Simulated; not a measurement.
# Ni2CeSi2, PBE: a self-consistent calculation at fixed positions

Program: an electronic-structure code (development build), plane waves with its own PAW datasets. The cell is strained, with displaced atoms. It was generated, and needn't be a real material.

## Input

Lengths are in Å, energies in eV and positions fractional. Keys for the starting density, mixing and convergence are left out.

```yaml
crystal:
  lattice:
    - [-0.108169, 4.187124, -0.033251]
    - [4.182034, -0.108169, 0.072972]
    - [1.950328, 2.07894, -4.839286]
  atoms:
    - { symbol: Ni, position: [0.764928, 0.268818, 0.491273], spin: 2, spin_axis: [0.34725, 0.37015, -0.86163] }
    - { symbol: Ni, position: [0.242791, 0.719846, 0.507976], spin: -2, spin_axis: [0.34725, 0.37015, -0.86163] }
    - { symbol: Ce, position: [0.013103, 0.019472, 0.006602], spin: 1, spin_axis: [0.34725, 0.37015, -0.86163] }
    - { symbol: Si, position: [0.350936, 0.370155, 0.273935] }
    - { symbol: Si, position: [0.620355, 0.628048, 0.743533] }
kpoints:
  mp_grid: { grid: [5, 5, 4], shift: [0.5, 0.5, 0.5] }
magnetization:
  noncollinear: true
  spin_orbit: false
scf:
  occupations: { method: fermi_dirac }
hamiltonian:
  pseudopotentials: { kind: paw }
  xc: pbe
basis:
  ecutwfc: 420
```

## Result

- Free energy: -19530.3260 eV per cell, -3906.0652 eV per atom (its zero depends on the PAW datasets)
- Energy extrapolated to zero smearing: -19530.2061 eV per cell
- Valence electrons: 56
- k-points at the start of the run: 50
- Spin: spinor wavefunctions
- Total spin moment of the cell: about (0.2, 0.2, -0.4) μB

Electrons near each atom are the smooth valence density's integral over a sphere (radii in Å: Ni 1.38, Ce 1.40, Si 1.40). The spheres may overlap, only waves up to 11 Å⁻¹ are summed, and the values aren't ionic charges. The spin moments are the program's own, under a smooth weight round each atom that overlaps its neighbours', so an atom can show some of a neighbour's spin and they needn't add up to the total.

| Atom | Electrons | Spin moment (x, y, z), μB |
|---|---|---|
| Ni 1 | 17.84 | 0.00, 0.00, 0.00 |
| Ni 2 | 17.84 | 0.00, 0.00, 0.00 |
| Ce 3 | 9.30 | 0.15, 0.16, -0.36 |
| Si 4 | 3.62 | 0.00, 0.00, 0.00 |
| Si 5 | 3.49 | 0.00, 0.00, 0.00 |

Long-wave Fourier components of the smooth valence density, as its integral over the cell times exp(-iG·r), in electrons:

| h k l | d, Å | Re | Im |
|---|---|---|---|
| 0 0 1 | 4.856 | -24.5 | -0.39 |
| 0 1 0 | 3.886 | -0.80 | -1.00 |
| 1 0 1 | 3.862 | 3.35 | -0.90 |
| 1 0 0 | 3.821 | 6.05 | -0.82 |
| 0 1 1 | 3.789 | 6.93 | -0.82 |
| 1 -1 0 | 3.034 | -20.5 | 2.04 |
| 1 1 1 | 2.882 | -20.4 | -1.30 |
| 1 -1 1 | 2.616 | 28.4 | -1.47 |
| 0 1 -1 | 2.603 | 9.62 | -0.05 |
| 1 0 2 | 2.579 | 3.39 | -0.55 |
| 1 0 -1 | 2.542 | 1.11 | 0.09 |
| 1 -1 -1 | 2.533 | 27.8 | -1.33 |
| 0 1 2 | 2.517 | 2.75 | -0.79 |
| 1 1 0 | 2.494 | 26.8 | -0.35 |

This state isn't known to be the ground state. An open f shell has many self-consistent states, and a run often ends in a higher one.
